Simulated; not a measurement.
# Na7F8, PBE: a self-consistent calculation at fixed positions

Program: an electronic-structure code (development build), plane waves with its own PAW datasets. The cell is a crystal's, with a point defect. It was generated, and needn't be a real material.

## Input

Lengths are in Å, energies in eV and positions fractional. Keys for the starting density, mixing and convergence are left out.

```yaml
crystal:
  lattice:
    - [0.0, 4.58923882, 4.58923882]
    - [4.58923882, 0.0, 4.58923882]
    - [4.58923882, 4.58923882, 0.0]
  atoms:
    - { symbol: Na, position: [0.0, 0.0, 0.5] }
    - { symbol: Na, position: [0.0, 0.5, 0.0] }
    - { symbol: Na, position: [0.0, 0.5, 0.5] }
    - { symbol: Na, position: [0.5, 0.0, 0.0] }
    - { symbol: Na, position: [0.5, 0.0, 0.5] }
    - { symbol: Na, position: [0.5, 0.5, 0.0] }
    - { symbol: Na, position: [0.5, 0.5, 0.5] }
    - { symbol: F, position: [0.25, 0.25, 0.25] }
    - { symbol: F, position: [0.25, 0.25, 0.75], spin: 0.1667 }
    - { symbol: F, position: [0.25, 0.75, 0.25], spin: 0.1667 }
    - { symbol: F, position: [0.25, 0.75, 0.75], spin: 0.1667 }
    - { symbol: F, position: [0.75, 0.25, 0.25], spin: 0.1667 }
    - { symbol: F, position: [0.75, 0.25, 0.75], spin: 0.1667 }
    - { symbol: F, position: [0.75, 0.75, 0.25], spin: 0.1667 }
    - { symbol: F, position: [0.75, 0.75, 0.75] }
kpoints:
  mp_grid: { grid: [4, 4, 4], shift: [0.0, 0.0, 0.0] }
magnetization:
  spin_polarized: true
scf:
  occupations: { method: gaussian, width: 0.0337 }
hamiltonian:
  pseudopotentials: { kind: paw }
  xc: pbe
basis:
  ecutwfc: 420
```

## Result

- Free energy: -16886.6703 eV per cell, -1125.7780 eV per atom (its zero depends on the PAW datasets)
- Energy extrapolated to zero smearing: -16886.6640 eV per cell
- Valence electrons: 119
- k-points at the start of the run: 8
- Spin: collinear
- Total spin moment of the cell: about 1.0 μB

Electrons near each atom are the smooth valence density's integral over a sphere (radii in Å: Na 1.40, F 0.96). The spheres may overlap, only waves up to 11 Å⁻¹ are summed, and the values aren't ionic charges. The spin moments are the program's own, from other spheres that don't overlap.

| Atom | Electrons | Spin moment, μB |
|---|---|---|
| Na 1 | 8.47 | 0.00 |
| Na 2 | 8.47 | 0.00 |
| Na 3 | 8.47 | 0.00 |
| Na 4 | 8.47 | 0.00 |
| Na 5 | 8.47 | 0.00 |
| Na 6 | 8.47 | 0.00 |
| Na 7 | 8.49 | 0.00 |
| F 8 | 6.72 | 0.03 |
| F 9 | 6.66 | 0.15 |
| F 10 | 6.66 | 0.15 |
| F 11 | 6.66 | 0.15 |
| F 12 | 6.66 | 0.15 |
| F 13 | 6.66 | 0.15 |
| F 14 | 6.66 | 0.15 |
| F 15 | 6.72 | 0.03 |

Long-wave Fourier components of the smooth valence density, as its integral over the cell times exp(-iG·r), in electrons:

| h k l | d, Å | Re | Im |
|---|---|---|---|
| 0 0 1 | 5.299 | -7.81 | 0.00 |
| 0 1 0 | 5.299 | -7.81 | 0.00 |
| 1 0 0 | 5.299 | -7.81 | 0.00 |
| 1 1 1 | 5.299 | -7.81 | 0.00 |
| 0 1 1 | 4.589 | -7.65 | 0.00 |
| 1 0 1 | 4.589 | -7.65 | 0.00 |
| 1 1 0 | 4.589 | -7.65 | 0.00 |
| 1 2 1 | 3.245 | -6.80 | 0.00 |
| 2 1 1 | 3.245 | -6.80 | 0.00 |
| 0 1 -1 | 3.245 | -6.80 | 0.00 |
| 1 0 -1 | 3.245 | -6.80 | 0.00 |
| 1 1 2 | 3.245 | -6.80 | 0.00 |
| 1 -1 0 | 3.245 | -6.80 | 0.00 |
| 0 1 2 | 2.767 | -6.43 | 0.00 |

This state isn't known to be the ground state.
